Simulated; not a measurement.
# Si4Ta4Ir4, PBE: a self-consistent calculation at fixed positions

Program: an electronic-structure code (development build), plane waves with its own PAW datasets. The cell is strained, with displaced atoms. It was generated, and needn't be a real material.

## Input

Lengths are in Å, energies in eV and positions fractional. Keys for the starting density, mixing and convergence are left out.

```yaml
crystal:
  lattice:
    - [6.421891, -0.005929, -0.093185]
    - [-0.003519, 3.872282, 0.004955]
    - [-0.106134, 0.009509, 7.530136]
  atoms:
    - { symbol: Si, position: [0.758341, 0.200803, 0.362851] }
    - { symbol: Si, position: [0.720596, 0.738451, 0.857028] }
    - { symbol: Si, position: [0.228438, 0.223781, 0.132475] }
    - { symbol: Si, position: [0.230087, 0.687177, 0.621241] }
    - { symbol: Ta, position: [0.913377, 0.216458, 0.654886] }
    - { symbol: Ta, position: [0.528625, 0.713445, 0.16814] }
    - { symbol: Ta, position: [0.499331, 0.314021, 0.858218] }
    - { symbol: Ta, position: [0.064157, 0.76988, 0.308859] }
    - { symbol: Ir, position: [0.378812, 0.270107, 0.452679] }
    - { symbol: Ir, position: [0.154952, 0.7554, 0.946438] }
    - { symbol: Ir, position: [0.878191, 0.216616, 0.083967] }
    - { symbol: Ir, position: [0.634271, 0.758406, 0.589483] }
kpoints:
  mp_grid: { grid: [3, 5, 3], shift: [0.5, 0.0, 0.0] }
magnetization:
  spin_polarized: false
scf:
  occupations: { method: fermi_dirac }
  lower_state_search: "off"
hamiltonian:
  pseudopotentials: { kind: paw }
  xc: pbe
basis:
  ecutwfc: 420
```

## Result

- Free energy: -90017.0725 eV per cell, -7501.4227 eV per atom (its zero depends on the PAW datasets)
- Energy extrapolated to zero smearing: -90016.9957 eV per cell
- Valence electrons: 136
- k-points at the start of the run: 23
- Spin: not polarised

Electrons near each atom are the smooth valence density's integral over a sphere (radii in Å: Si 1.40, Ta 1.40, Ir 1.40). The spheres may overlap, only waves up to 11 Å⁻¹ are summed, and the values aren't ionic charges.

| Atom | Electrons |
|---|---|
| Si 1 | 4.16 |
| Si 2 | 4.75 |
| Si 3 | 4.40 |
| Si 4 | 3.88 |
| Ta 5 | 11.25 |
| Ta 6 | 11.14 |
| Ta 7 | 11.45 |
| Ta 8 | 11.29 |
| Ir 9 | 16.19 |
| Ir 10 | 16.16 |
| Ir 11 | 16.35 |
| Ir 12 | 16.50 |

Long-wave Fourier components of the smooth valence density, as the integral over the cell of the density times exp(-iG·r), in electrons:

| h k l | d, Å | Re | Im |
|---|---|---|---|
| 0 0 1 | 7.528 | 2.12 | -1.32 |
| 1 0 0 | 6.420 | -3.50 | 2.13 |
| 1 0 -1 | 4.955 | 20.0 | 2.95 |
| 1 0 1 | 4.817 | 7.65 | -8.34 |
| 0 1 0 | 3.872 | -0.36 | 0.86 |
| 0 0 2 | 3.764 | 14.7 | -8.21 |
| 0 1 1 | 3.447 | 1.44 | 1.08 |
| 0 1 -1 | 3.440 | -2.56 | 4.67 |
| 1 -1 0 | 3.318 | 3.34 | 4.48 |
| 1 1 0 | 3.313 | 15.2 | 2.36 |
| 1 0 -2 | 3.288 | -27.7 | -2.71 |
| 2 0 0 | 3.210 | 12.5 | -1.53 |
| 1 0 2 | 3.207 | 21.6 | -9.97 |
| 1 -1 -1 | 3.056 | -17.5 | -2.03 |

This state isn't known to be the ground state.
